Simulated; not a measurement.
# MgSe, PBEsol: a self-consistent calculation at fixed positions

Program: an electronic-structure code (development build), plane waves with its own PAW datasets. The cell is a known structure type with other elements put in, at an estimated volume. It was generated, and needn't be a real material.

## Input

Lengths are in Å, energies in eV and positions fractional. Keys for the starting density, mixing and convergence are left out.

```yaml
crystal:
  lattice:
    - [0.0, 2.714173, 2.714173]
    - [2.714173, 0.0, 2.714173]
    - [2.714173, 2.714173, 0.0]
  atoms:
    - { symbol: Mg, position: [0.0, 0.0, 0.0] }
    - { symbol: Se, position: [0.5, 0.5, 0.5] }
kpoints:
  mp_grid: { grid: [6, 6, 6], shift: [0.0, 0.0, 0.0] }
magnetization:
  spin_polarized: false
scf:
  occupations: { method: methfessel_paxton, width: 0.0144 }
  lower_state_search: "off"
hamiltonian:
  pseudopotentials: { kind: paw }
  xc: pbesol
basis:
  ecutwfc: 420
```

## Result

- Free energy: -7338.7774 eV per cell, -3669.3887 eV per atom (its zero depends on the PAW datasets)
- Energy extrapolated to zero smearing: -7338.7774 eV per cell
- Valence electrons: 26
- k-points at the start of the run: 16
- Spin: not polarised

Electrons near each atom are the smooth valence density's integral over a sphere (radii in Å: Mg 1.40, Se 1.40). The spheres may overlap, only waves up to 11 Å⁻¹ are summed, and the values aren't ionic charges.

| Atom | Electrons |
|---|---|
| Mg 1 | 8.96 |
| Se 2 | 15.20 |

Long-wave Fourier components of the smooth valence density, as its integral over the cell times exp(-iG·r), in electrons:

| h k l | d, Å | Re | Im |
|---|---|---|---|
| 0 0 1 | 3.134 | -4.08 | 0.00 |
| 0 1 0 | 3.134 | -4.08 | 0.00 |
| 1 0 0 | 3.134 | -4.08 | 0.00 |
| 1 1 1 | 3.134 | -4.08 | 0.00 |
| 0 1 1 | 2.714 | 16.9 | 0.00 |
| 1 0 1 | 2.714 | 16.9 | 0.00 |
| 1 1 0 | 2.714 | 16.9 | 0.00 |
| 0 1 -1 | 1.919 | 13.0 | 0.00 |
| 1 0 -1 | 1.919 | 13.0 | 0.00 |
| 1 1 2 | 1.919 | 13.0 | 0.00 |
| 1 2 1 | 1.919 | 13.0 | 0.00 |
| 1 -1 0 | 1.919 | 13.0 | 0.00 |
| 2 1 1 | 1.919 | 13.0 | 0.00 |
| 0 1 2 | 1.637 | -1.22 | 0.00 |

This state isn't known to be the ground state.
